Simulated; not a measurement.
# LiTa, PBE: a self-consistent calculation at fixed positions

Program: an electronic-structure code (development build), plane waves with its own PAW datasets. The cell is a known structure type with other elements put in, then strained and with its atoms displaced. It was generated, and needn't be a real material.

## Input

Lengths are in Å, energies in eV and positions fractional. Keys for the starting density, mixing and convergence are left out.

```yaml
crystal:
  lattice:
    - [2.971554, -0.002473, -0.028534]
    - [-0.002473, 2.950616, -0.008192]
    - [-0.028534, -0.008192, 3.050482]
  atoms:
    - { symbol: Li, position: [0.898398, 0.963599, 0.98262] }
    - { symbol: Ta, position: [0.495865, 0.485058, 0.422392] }
kpoints:
  mp_grid: { grid: [6, 6, 6], shift: [0.5, 0.0, 0.5] }
magnetization:
  spin_polarized: false
scf:
  occupations: { method: fermi_dirac }
  lower_state_search: "off"
hamiltonian:
  pseudopotentials: { kind: paw }
  xc: pbe
basis:
  ecutwfc: 420
```

## Result

- Free energy: -10135.0054 eV per cell, -5067.5027 eV per atom (its zero depends on the PAW datasets)
- Energy extrapolated to zero smearing: -10134.9856 eV per cell
- Valence electrons: 16
- k-points at the start of the run: 108
- Spin: not polarised

Electrons near each atom are the smooth valence density's integral over a sphere (radii in Å: Li 1.40, Ta 1.40). The spheres may overlap, only waves up to 11 Å⁻¹ are summed, and the values aren't ionic charges.

| Atom | Electrons |
|---|---|
| Li 1 | 3.94 |
| Ta 2 | 11.27 |

Long-wave Fourier components of the smooth valence density, as its integral over the cell times exp(-iG·r), in electrons:

| h k l | d, Å | Re | Im |
|---|---|---|---|
| 0 0 1 | 3.050 | -3.95 | -2.92 |
| 1 0 0 | 2.971 | -4.91 | 0.99 |
| 0 1 0 | 2.951 | -4.50 | -0.16 |
| 1 0 -1 | 2.149 | 4.86 | -0.97 |
| 0 1 -1 | 2.127 | 5.08 | -1.30 |
| 0 1 1 | 2.115 | 4.63 | 2.61 |
| 1 0 1 | 2.108 | 4.44 | 2.91 |
| 1 -1 0 | 2.095 | 5.13 | 0.34 |
| 1 1 0 | 2.092 | 4.69 | 1.59 |
| 1 1 -1 | 1.739 | -1.35 | 1.77 |
| 1 -1 -1 | 1.735 | -0.83 | 1.66 |
| 1 -1 1 | 1.720 | -1.04 | -0.32 |
| 1 1 1 | 1.711 | -1.20 | -0.26 |
| 0 0 2 | 1.525 | 2.24 | 1.81 |

This state isn't known to be the ground state.
